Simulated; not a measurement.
# Eu2Lu2Cu2Te6, a composed functional: a self-consistent calculation at fixed positions

Program: an electronic-structure code (development build), plane waves with its own PAW datasets. The cell is strained, with displaced atoms. It was generated, and needn't be a real material.

## Input

Lengths are in Å, energies in eV and positions fractional. Keys for the starting density, mixing and convergence are left out.

```yaml
crystal:
  lattice:
    - [4.357233, 0.014501, -0.006248]
    - [2.154489, -7.102811, -0.049372]
    - [0.016178, -0.071973, -11.142946]
  atoms:
    - { symbol: Eu, position: [0.737419, 0.525122, 0.750323] }
    - { symbol: Eu, position: [0.306057, 0.483054, 0.223552] }
    - { symbol: Lu, position: [0.023658, 0.981037, 0.992562] }
    - { symbol: Lu, position: [0.04675, 0.981401, 0.485424] }
    - { symbol: Cu, position: [0.416537, 0.079461, 0.743499] }
    - { symbol: Cu, position: [0.51962, 0.939773, 0.263383] }
    - { symbol: Te, position: [0.068747, 0.855053, 0.749909] }
    - { symbol: Te, position: [0.9627, 0.171052, 0.264074] }
    - { symbol: Te, position: [0.375659, 0.2579, 0.945329] }
    - { symbol: Te, position: [0.637811, 0.71088, 0.447811] }
    - { symbol: Te, position: [0.614094, 0.727336, 0.053311] }
    - { symbol: Te, position: [0.318768, 0.255096, 0.554054] }
kpoints:
  mp_grid: { grid: [4, 3, 2], shift: [0.0, 0.5, 0.5] }
magnetization:
  spin_polarized: false
scf:
  occupations: { method: fermi_dirac }
  lower_state_search: "off"
hamiltonian:
  pseudopotentials: { kind: paw }
  xc: { exchange: { pbe: 0.79, b88: 0.21 }, correlation: pbe }
basis:
  ecutwfc: 420
```

## Result

- Free energy: -102183.0245 eV per cell, -8515.2520 eV per atom (its zero depends on the PAW datasets)
- Energy extrapolated to zero smearing: -102182.0821 eV per cell
- Valence electrons: 218
- k-points at the start of the run: 12
- Spin: not polarised

Electrons near each atom are the smooth valence density's integral over a sphere (radii in Å: Eu 1.40, Lu 1.40, Cu 1.40, Te 1.40). The spheres may overlap, only waves up to 11 Å⁻¹ are summed, and the values aren't ionic charges.

| Atom | Electrons |
|---|---|
| Eu 1 | 14.69 |
| Eu 2 | 14.72 |
| Lu 3 | 22.90 |
| Lu 4 | 22.95 |
| Cu 5 | 18.59 |
| Cu 6 | 18.42 |
| Te 7 | 14.30 |
| Te 8 | 14.30 |
| Te 9 | 14.25 |
| Te 10 | 14.25 |
| Te 11 | 14.26 |
| Te 12 | 14.28 |

Long-wave Fourier components of the smooth valence density, as its integral over the cell times exp(-iG·r), in electrons:

| h k l | d, Å | Re | Im |
|---|---|---|---|
| 0 0 1 | 11.142 | -0.99 | -0.45 |
| 0 1 0 | 7.109 | 57.4 | 2.31 |
| 0 1 1 | 6.029 | 2.55 | 2.30 |
| 0 1 -1 | 5.958 | -10.2 | -0.39 |
| 0 0 2 | 5.571 | -2.72 | 5.33 |
| 0 1 2 | 4.413 | 16.2 | 17.9 |
| 0 1 -2 | 4.358 | 17.2 | -4.41 |
| 1 0 0 | 4.174 | -4.42 | -18.9 |
| 1 1 0 | 4.158 | -4.02 | -17.9 |
| 1 0 -1 | 3.910 | -9.51 | -2.52 |
| 1 0 1 | 3.907 | 2.79 | 6.43 |
| 1 1 1 | 3.904 | -0.71 | 4.38 |
| 1 1 -1 | 3.887 | 10.7 | 13.2 |
| 0 0 3 | 3.714 | 3.48 | -4.33 |

This state isn't known to be the ground state.
